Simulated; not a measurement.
# P2Tl2Hg8, a composed functional: a self-consistent calculation at fixed positions

Program: an electronic-structure code (development build), plane waves with its own PAW datasets. The cell is a known structure type with other elements put in, at an estimated volume. It was generated, and needn't be a real material.

## Input

Lengths are in Å, energies in eV and positions fractional. Keys for the starting density, mixing and convergence are left out.

```yaml
crystal:
  lattice:
    - [3.343635, 4.964322, 0.0]
    - [3.343635, -4.964322, 0.0]
    - [0.0, 0.0, -8.764725]
  atoms:
    - { symbol: P, position: [0.358, 0.642, 0.75] }
    - { symbol: P, position: [0.642, 0.358, 0.25] }
    - { symbol: Tl, position: [0.0, 0.0, 0.0] }
    - { symbol: Tl, position: [0.0, 0.0, 0.5] }
    - { symbol: Hg, position: [0.706, 0.766, 0.75] }
    - { symbol: Hg, position: [0.294, 0.234, 0.25] }
    - { symbol: Hg, position: [0.766, 0.706, 0.25] }
    - { symbol: Hg, position: [0.234, 0.294, 0.75] }
    - { symbol: Hg, position: [0.246, 0.754, 0.93] }
    - { symbol: Hg, position: [0.754, 0.246, 0.43] }
    - { symbol: Hg, position: [0.754, 0.246, 0.07] }
    - { symbol: Hg, position: [0.246, 0.754, 0.57] }
kpoints:
  mp_grid: { grid: [3, 3, 2], shift: [0.5, 0.5, 0.0] }
magnetization:
  spin_polarized: false
scf:
  occupations: { method: fermi_dirac, width: 0.0344 }
  lower_state_search: "off"
hamiltonian:
  pseudopotentials: { kind: paw }
  xc: { exchange: { pbe: 0.61, slater: 0.39 }, correlation: lyp }
basis:
  ecutwfc: 420
```

## Result

- Free energy: -133189.3509 eV per cell, -11099.1126 eV per atom (its zero depends on the PAW datasets)
- Energy extrapolated to zero smearing: -133189.3365 eV per cell
- Valence electrons: 196
- k-points at the start of the run: 8
- Spin: not polarised

Electrons near each atom are the smooth valence density's integral over a sphere (radii in Å: P 1.39, Tl 1.40, Hg 1.40). The spheres may overlap, only waves up to 11 Å⁻¹ are summed, and the values aren't ionic charges.

| Atom | Electrons |
|---|---|
| P 1 | 9.23 |
| P 2 | 9.23 |
| Tl 3 | 11.69 |
| Tl 4 | 11.69 |
| Hg 5 | 19.12 |
| Hg 6 | 19.12 |
| Hg 7 | 19.12 |
| Hg 8 | 19.12 |
| Hg 9 | 19.18 |
| Hg 10 | 19.18 |
| Hg 11 | 19.18 |
| Hg 12 | 19.18 |

Long-wave Fourier components of the smooth valence density, as its integral over the cell times exp(-iG·r), in electrons:

| h k l | d, Å | Re | Im |
|---|---|---|---|
| 0 1 0 | 5.546 | 12.3 | 0.00 |
| 1 0 0 | 5.546 | 12.3 | 0.00 |
| 1 -1 0 | 4.964 | 14.0 | 0.00 |
| 0 1 1 | 4.687 | -33.8 | 0.00 |
| 0 1 -1 | 4.687 | 33.8 | 0.00 |
| 1 0 1 | 4.687 | 33.8 | 0.00 |
| 1 0 -1 | 4.687 | -33.8 | 0.00 |
| 0 0 2 | 4.382 | -10.2 | 0.00 |
| 1 -1 1 | 4.320 | -27.7 | 0.00 |
| 1 -1 -1 | 4.320 | 27.7 | 0.00 |
| 0 1 2 | 3.439 | 24.4 | 0.00 |
| 0 1 -2 | 3.439 | 24.4 | 0.00 |
| 1 0 2 | 3.439 | 24.4 | 0.00 |
| 1 0 -2 | 3.439 | 24.4 | 0.00 |

This state isn't known to be the ground state.
